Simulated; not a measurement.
# Tb2P2, PBE +U: a self-consistent calculation at fixed positions

Program: an electronic-structure code (development build), plane waves with its own PAW datasets. The cell is a known structure type with other elements put in, at an estimated volume. It was generated, and needn't be a real material.

## Input

Lengths are in Å, energies in eV and positions fractional. Keys for the starting density, mixing and convergence are left out.

```yaml
crystal:
  lattice:
    - [5.59918993, 2.79959497, 2.79959497]
    - [2.79959497, 5.59918993, 2.79959497]
    - [2.79959497, 2.79959497, 5.59918993]
  atoms:
    - { symbol: Tb, position: [0.0, 0.0, 0.0], spin: 6.0 }
    - { symbol: Tb, position: [0.5, 0.5, 0.5], spin: -6.0 }
    - { symbol: P, position: [0.25, 0.25, 0.25] }
    - { symbol: P, position: [0.75, 0.75, 0.75] }
kpoints:
  mp_grid: { grid: [5, 5, 5], shift: [0.0, 0.0, 0.0] }
magnetization:
  spin_polarized: true
scf:
  occupations: { method: fermi_dirac }
hamiltonian:
  pseudopotentials: { kind: paw }
  xc: pbe
  hubbard:
    projectors: all-electron-ortho-atomic
    sites: [{ species: Tb, l: f, u_eff: 5.81 }]
basis:
  ecutwfc: 420
```

## Result

- Free energy: -21404.4809 eV per cell, -5351.1202 eV per atom (its zero depends on the PAW datasets)
- Energy extrapolated to zero smearing: -21404.4723 eV per cell
- Valence electrons: 48
- k-points at the start of the run: 19
- Spin: collinear
- Total spin moment of the cell: about 0.0 μB

Electrons near each atom are the smooth valence density's integral over a sphere (radii in Å: Tb 1.40, P 1.39). The spheres may overlap, only waves up to 11 Å⁻¹ are summed, and the values aren't ionic charges. The spin moments are the program's own, from other spheres that don't overlap.

| Atom | Electrons | Spin moment, μB |
|---|---|---|
| Tb 1 | 16.76 | 6.01 |
| Tb 2 | 16.76 | -6.01 |
| P 3 | 4.70 | 0.00 |
| P 4 | 4.70 | 0.00 |

Long-wave Fourier components of the smooth valence density, as its integral over the cell times exp(-iG·r), in electrons:

| h k l | d, Å | Re | Im |
|---|---|---|---|
| 2 2 2 | 3.233 | 19.9 | 0.00 |
| 1 0 1 | 3.233 | 19.9 | 0.00 |
| 1 1 0 | 3.233 | 19.9 | 0.00 |
| 0 1 1 | 3.233 | 19.9 | 0.00 |
| 1 1 2 | 2.800 | 24.8 | 0.00 |
| 1 2 1 | 2.800 | 24.8 | 0.00 |
| 2 1 1 | 2.800 | 24.8 | 0.00 |
| 2 3 3 | 1.980 | 15.5 | 0.00 |
| 3 2 3 | 1.980 | 15.5 | 0.00 |
| 3 3 2 | 1.980 | 15.5 | 0.00 |
| 0 1 -1 | 1.980 | 15.5 | 0.00 |
| 1 0 -1 | 1.980 | 15.5 | 0.00 |
| 1 -1 0 | 1.980 | 15.5 | 0.00 |
| 3 3 4 | 1.688 | 11.9 | 0.00 |

This state isn't known to be the ground state. An open f shell has many self-consistent states, and a run often ends in a higher one.
